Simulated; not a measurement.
# SrRhO3, a composed functional: a self-consistent calculation at fixed positions

Program: an electronic-structure code (development build), plane waves with its own PAW datasets. The cell is a known structure type with other elements put in, at an estimated volume. It was generated, and needn't be a real material.

## Input

Lengths are in Å, energies in eV and positions fractional. Keys for the starting density, mixing and convergence are left out.

```yaml
crystal:
  lattice:
    - [3.882461, 0.0, 0.0]
    - [0.0, 3.882461, 0.0]
    - [0.0, 0.0, 3.882461]
  atoms:
    - { symbol: Sr, position: [0.0, 0.0, 0.0] }
    - { symbol: Rh, position: [0.5, 0.5, 0.5], spin: 1.0 }
    - { symbol: O, position: [0.5, 0.5, 0.0] }
    - { symbol: O, position: [0.0, 0.5, 0.5] }
    - { symbol: O, position: [0.5, 0.0, 0.5] }
kpoints:
  mp_grid: { grid: [5, 5, 5], shift: [0, 0, 0] }
magnetization:
  spin_polarized: true
scf:
  occupations: { method: gaussian, width: 0.0176 }
hamiltonian:
  pseudopotentials: { kind: paw }
  xc:
    exchange: pbe
    correlation: pbe
    exx: { coeff: 0.412, omega: 0.221 }
basis:
  ecutwfc: 420
```

## Result

- Free energy: -11656.0920 eV per cell, -2331.2184 eV per atom (its zero depends on the PAW datasets)
- Energy extrapolated to zero smearing: -11656.0919 eV per cell
- Valence electrons: 45
- k-points at the start of the run: 10
- Spin: collinear
- Total spin moment of the cell: about 1.0 μB

Electrons near each atom are the smooth valence density's integral over a sphere (radii in Å: Sr 1.40, Rh 1.40, O 0.95). The spheres may overlap, only waves up to 11 Å⁻¹ are summed, and the values aren't ionic charges. The spin moments are the program's own, from other spheres that don't overlap.

| Atom | Electrons | Spin moment, μB |
|---|---|---|
| Sr 1 | 8.02 | 0.00 |
| Rh 2 | 17.09 | 0.56 |
| O 3 | 5.81 | 0.10 |
| O 4 | 5.81 | 0.10 |
| O 5 | 5.81 | 0.10 |

Long-wave Fourier components of the smooth valence density, as the integral over the cell of the density times exp(-iG·r), in electrons:

| h k l | d, Å | Re | Im |
|---|---|---|---|
| 0 0 1 | 3.882 | -11.5 | 0.00 |
| 0 1 0 | 3.882 | -11.5 | 0.00 |
| 1 0 0 | 3.882 | -11.5 | 0.00 |
| 0 1 1 | 2.745 | 9.43 | 0.00 |
| 0 1 -1 | 2.745 | 9.53 | 0.00 |
| 1 0 1 | 2.745 | 9.43 | 0.00 |
| 1 0 -1 | 2.745 | 9.53 | 0.00 |
| 1 1 0 | 2.745 | 9.53 | 0.00 |
| 1 -1 0 | 2.745 | 9.43 | 0.00 |
| 1 1 1 | 2.241 | 5.75 | 0.00 |
| 1 1 -1 | 2.241 | 5.72 | 0.00 |
| 1 -1 1 | 2.241 | 5.75 | 0.00 |
| 1 -1 -1 | 2.241 | 5.75 | 0.00 |
| 0 0 2 | 1.941 | 17.1 | 0.00 |

This state isn't known to be the ground state.
